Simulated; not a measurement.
# Tb2O4, r2SCAN: a self-consistent calculation at fixed positions

Program: an electronic-structure code (development build), plane waves with its own PAW datasets. The cell is a known structure type with other elements put in, at an estimated volume. It was generated, and needn't be a real material.

## Input

Lengths are in Å, energies in eV and positions fractional. Keys for the starting density, mixing and convergence are left out.

```yaml
crystal:
  lattice:
    - [2.55629341, 2.55629341, 0.0]
    - [-2.55629341, 2.55629341, 0.0]
    - [0.0, 0.0, 5.11258682]
  atoms:
    - { symbol: Tb, position: [0.0, 0.0, 0.0], spin: 7.0 }
    - { symbol: Tb, position: [0.5, 0.5, 0.5], spin: -7.0 }
    - { symbol: O, position: [0.5, 0.0, 0.25] }
    - { symbol: O, position: [0.0, 0.5, 0.75] }
    - { symbol: O, position: [0.5, 0.0, 0.75] }
    - { symbol: O, position: [0.0, 0.5, 0.25] }
kpoints:
  mp_grid: { grid: [5, 5, 4], shift: [0.5, 0.5, 0.5] }
magnetization:
  spin_polarized: true
scf:
  occupations: { method: gaussian, width: 0.0598 }
hamiltonian:
  pseudopotentials: { kind: paw }
  xc: r2scan
basis:
  ecutwfc: 500
```

## Result

- Free energy: -22197.6911 eV per cell, -3699.6152 eV per atom (its zero depends on the PAW datasets)
- Energy extrapolated to zero smearing: -22197.6911 eV per cell
- Valence electrons: 62
- k-points at the start of the run: 12
- Spin: collinear
- Total spin moment of the cell: about 0.0 μB

Electrons near each atom are the smooth valence density's integral over a sphere (radii in Å: Tb 1.40, O 0.95). The spheres may overlap, only waves up to 11 Å⁻¹ are summed, and the values aren't ionic charges. The spin moments are the program's own, from other spheres that don't overlap.

| Atom | Electrons | Spin moment, μB |
|---|---|---|
| Tb 1 | 17.04 | 6.42 |
| Tb 2 | 17.04 | -6.42 |
| O 3 | 5.82 | 0.00 |
| O 4 | 5.82 | 0.00 |
| O 5 | 5.82 | 0.00 |
| O 6 | 5.82 | 0.00 |

Long-wave Fourier components of the smooth valence density, as its integral over the cell times exp(-iG·r), in electrons:

| h k l | d, Å | Re | Im |
|---|---|---|---|
| 0 1 1 | 2.952 | 22.5 | 0.00 |
| 0 1 -1 | 2.952 | 22.5 | 0.00 |
| 1 0 1 | 2.952 | 22.5 | 0.00 |
| 1 0 -1 | 2.952 | 22.5 | 0.00 |
| 0 0 2 | 2.556 | 3.53 | 0.00 |
| 1 1 0 | 2.556 | 3.54 | 0.00 |
| 1 -1 0 | 2.556 | 3.54 | 0.00 |
| 0 2 0 | 1.808 | 23.3 | 0.00 |
| 1 1 2 | 1.808 | 23.3 | 0.00 |
| 1 1 -2 | 1.808 | 23.3 | 0.00 |
| 1 -1 2 | 1.808 | 23.3 | 0.00 |
| 1 -1 -2 | 1.808 | 23.3 | 0.00 |
| 2 0 0 | 1.808 | 23.3 | 0.00 |
| 0 1 3 | 1.542 | 9.47 | 0.00 |

This state isn't known to be the ground state. An open f shell has many self-consistent states, and a run often ends in a higher one.
